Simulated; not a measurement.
# Sc2Al2O2C2Ge, a composed functional: a self-consistent calculation at fixed positions

Program: an electronic-structure code (development build), plane waves with its own PAW datasets. The cell is a crystal's, with a point defect. It was generated, and needn't be a real material.

## Input

Lengths are in Å, energies in eV and positions fractional. Keys for the starting density, mixing and convergence are left out.

```yaml
crystal:
  lattice:
    - [1.813415, 3.069718, 0.00546]
    - [-1.642414, 2.97099, 0.04338]
    - [-0.173772, -1.926736, 10.818136]
  atoms:
    - { symbol: Sc, position: [0.00686, 0.991143, 0.00197] }
    - { symbol: Sc, position: [0.488846, 0.485064, 0.498645] }
    - { symbol: Al, position: [0.725369, 0.754591, 0.214557] }
    - { symbol: Al, position: [0.25319, 0.274008, 0.785502] }
    - { symbol: O, position: [0.212683, 0.194001, 0.58909] }
    - { symbol: O, position: [0.806493, 0.800654, 0.405807] }
    - { symbol: C, position: [0.627267, 0.601817, 0.85624] }
    - { symbol: C, position: [0.383767, 0.382077, 0.146514] }
    - { symbol: Ge, position: [0.087794, 0.174284, 0.280115] }
kpoints:
  mp_grid: { grid: [6, 6, 2], shift: [0.0, 0.5, 0.5] }
magnetization:
  spin_polarized: false
scf:
  occupations: { method: fermi_dirac }
  lower_state_search: "off"
hamiltonian:
  pseudopotentials: { kind: paw }
  xc: { exchange: r2scan, correlation: pbe }
basis:
  ecutwfc: 500
```

## Result

- Free energy: -11303.7553 eV per cell, -1255.9728 eV per atom (its zero depends on the PAW datasets)
- Energy extrapolated to zero smearing: -11303.7090 eV per cell
- Valence electrons: 62
- k-points at the start of the run: 36
- Spin: not polarised

Electrons near each atom are the smooth valence density's integral over a sphere (radii in Å: Sc 1.40, Al 1.40, O 0.95, C 1.06, Ge 1.40). The spheres may overlap, only waves up to 11 Å⁻¹ are summed, and the values aren't ionic charges.

| Atom | Electrons |
|---|---|
| Sc 1 | 9.51 |
| Sc 2 | 9.61 |
| Al 3 | 3.81 |
| Al 4 | 2.24 |
| O 5 | 5.71 |
| O 6 | 5.78 |
| C 7 | 3.72 |
| C 8 | 3.77 |
| Ge 9 | 13.78 |

Long-wave Fourier components of the smooth valence density, as its integral over the cell times exp(-iG·r), in electrons:

| h k l | d, Å | Re | Im |
|---|---|---|---|
| 0 0 1 | 10.831 | -6.43 | -13.7 |
| 0 0 2 | 5.416 | 5.93 | 4.69 |
| 0 0 3 | 3.610 | 0.77 | 8.99 |
| 1 0 0 | 3.055 | 7.34 | -5.78 |
| 1 0 -1 | 3.025 | 8.67 | 9.96 |
| 1 1 -1 | 2.999 | 9.48 | -0.13 |
| 1 1 0 | 2.975 | 3.94 | -8.40 |
| 0 1 0 | 2.920 | 3.66 | -8.71 |
| 0 1 -1 | 2.865 | 11.8 | 6.85 |
| 1 0 1 | 2.863 | 4.17 | -6.68 |
| 1 1 -2 | 2.812 | 6.89 | 9.78 |
| 1 0 -2 | 2.790 | 3.01 | 0.24 |
| 0 1 1 | 2.776 | 1.06 | -1.93 |
| 1 1 1 | 2.754 | 3.21 | 1.30 |

This state isn't known to be the ground state.
